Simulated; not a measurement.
# O4Sc2Rb2, r2SCAN: a self-consistent calculation at fixed positions

Program: an electronic-structure code (development build), plane waves with its own PAW datasets. The cell is disordered. It was generated, and needn't be a real material.

## Input

Lengths are in Å, energies in eV and positions fractional. Keys for the starting density, mixing and convergence are left out.

```yaml
crystal:
  lattice:
    - [5.71217, -0.100778, 0.834059]
    - [-0.610421, 4.619325, 0.140398]
    - [-0.17969, -0.003107, 5.063672]
  atoms:
    - { symbol: O, position: [0.947706, 0.641049, 0.107858] }
    - { symbol: O, position: [0.572826, 0.74454, 0.244779] }
    - { symbol: O, position: [0.038283, 0.676777, 0.764335] }
    - { symbol: O, position: [0.368515, 0.549546, 0.107333] }
    - { symbol: Sc, position: [0.218412, 0.851728, 0.377823] }
    - { symbol: Sc, position: [0.664365, 0.729423, 0.809366] }
    - { symbol: Rb, position: [0.694607, 0.248995, 0.401805] }
    - { symbol: Rb, position: [0.107199, 0.186166, 0.883491] }
kpoints:
  mp_grid: { grid: [3, 4, 4], shift: [0.5, 0.5, 0.5] }
magnetization:
  spin_polarized: false
scf:
  occupations: { method: fermi_dirac }
  lower_state_search: "off"
hamiltonian:
  pseudopotentials: { kind: paw }
  xc: r2scan
basis:
  ecutwfc: 500
```

## Result

- Free energy: -13106.3549 eV per cell, -1638.2944 eV per atom (its zero depends on the PAW datasets)
- Energy extrapolated to zero smearing: -13106.2641 eV per cell
- Valence electrons: 64
- k-points at the start of the run: 24
- Spin: not polarised

Electrons near each atom are the smooth valence density's integral over a sphere (radii in Å: O 0.95, Sc 1.40, Rb 1.40). The spheres may overlap, only waves up to 11 Å⁻¹ are summed, and the values aren't ionic charges.

| Atom | Electrons |
|---|---|
| O 1 | 5.57 |
| O 2 | 5.62 |
| O 3 | 5.64 |
| O 4 | 5.60 |
| Sc 5 | 9.59 |
| Sc 6 | 9.55 |
| Rb 7 | 7.62 |
| Rb 8 | 7.66 |

Long-wave Fourier components of the smooth valence density, as the integral over the cell of the density times exp(-iG·r), in electrons:

| h k l | d, Å | Re | Im |
|---|---|---|---|
| 1 0 0 | 5.676 | 2.33 | -0.04 |
| 0 0 1 | 5.030 | 5.80 | -4.14 |
| 0 1 0 | 4.608 | -4.80 | 18.9 |
| 1 0 1 | 4.001 | -0.09 | 7.19 |
| 1 -1 0 | 3.867 | 0.75 | -1.62 |
| 1 0 -1 | 3.566 | 6.82 | -7.98 |
| 0 1 1 | 3.487 | -6.63 | 4.09 |
| 1 1 0 | 3.345 | 0.92 | -4.61 |
| 0 1 -1 | 3.315 | -9.32 | 3.14 |
| 1 -1 1 | 3.121 | 11.1 | 15.1 |
| 1 -1 -1 | 3.014 | 11.7 | -1.21 |
| 1 1 1 | 2.930 | -10.0 | -10.2 |
| 2 0 0 | 2.838 | -0.96 | -12.5 |
| 1 1 -1 | 2.660 | -8.18 | 9.79 |

This state isn't known to be the ground state.
